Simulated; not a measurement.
# InNHo3, a composed functional: a self-consistent calculation at fixed positions

Program: an electronic-structure code (development build), plane waves with its own PAW datasets. The cell is strained, with displaced atoms. It was generated, and needn't be a real material.

## Input

Lengths are in Å, energies in eV and positions fractional. Keys for the starting density, mixing and convergence are left out.

```yaml
crystal:
  lattice:
    - [4.915241, -0.020356, 0.067241]
    - [-0.020356, 4.612918, -0.017551]
    - [0.067241, -0.017551, 4.768144]
  atoms:
    - { symbol: In, position: [0.990581, 0.022264, 0.002929] }
    - { symbol: "N", position: [0.537086, 0.48879, 0.544771] }
    - { symbol: Ho, position: [0.519095, 0.541114, 0.976865] }
    - { symbol: Ho, position: [0.958253, 0.538746, 0.497699] }
    - { symbol: Ho, position: [0.510092, 0.022723, 0.536714] }
kpoints:
  mp_grid: { grid: [4, 4, 4], shift: [0.5, 0.0, 0.0] }
magnetization:
  spin_polarized: false
scf:
  occupations: { method: cold, width: 0.1293 }
  lower_state_search: "off"
hamiltonian:
  pseudopotentials: { kind: paw }
  xc: { exchange: { slater: 0.26, rpw86: 0.74 }, correlation: pbesol }
basis:
  ecutwfc: 420
```

## Result

- Free energy: -39884.2260 eV per cell, -7976.8452 eV per atom (its zero depends on the PAW datasets)
- Energy extrapolated to zero smearing: -39884.2660 eV per cell
- Valence electrons: 81
- k-points at the start of the run: 32
- Spin: not polarised

Electrons near each atom are the smooth valence density's integral over a sphere (radii in Å: In 1.40, N 1.02, Ho 1.40). The spheres may overlap, only waves up to 11 Å⁻¹ are summed, and the values aren't ionic charges.

| Atom | Electrons |
|---|---|
| In 1 | 11.59 |
| N 2 | 5.02 |
| Ho 3 | 19.23 |
| Ho 4 | 19.20 |
| Ho 5 | 19.19 |

Long-wave Fourier components of the smooth valence density, as the integral over the cell of the density times exp(-iG·r), in electrons:

| h k l | d, Å | Re | Im |
|---|---|---|---|
| 1 0 0 | 4.914 | -11.7 | 9.40 |
| 0 0 1 | 4.767 | -10.8 | 7.26 |
| 0 1 0 | 4.613 | -10.4 | 4.29 |
| 1 0 1 | 3.470 | -3.03 | -10.4 |
| 1 -1 0 | 3.377 | -1.03 | -5.76 |
| 1 0 -1 | 3.375 | -1.72 | 3.51 |
| 1 1 0 | 3.349 | -3.26 | -3.98 |
| 0 1 -1 | 3.327 | -1.99 | 1.07 |
| 0 1 1 | 3.303 | -1.94 | 1.51 |
| 1 -1 1 | 2.788 | 40.4 | 11.2 |
| 1 1 1 | 2.758 | 40.8 | -7.19 |
| 1 -1 -1 | 2.724 | 39.4 | 11.3 |
| 1 1 -1 | 2.723 | 39.9 | -6.77 |
| 2 0 0 | 2.457 | 41.6 | 0.94 |

This state isn't known to be the ground state. Spin polarisation was switched off, and a magnetic state may lie much lower.
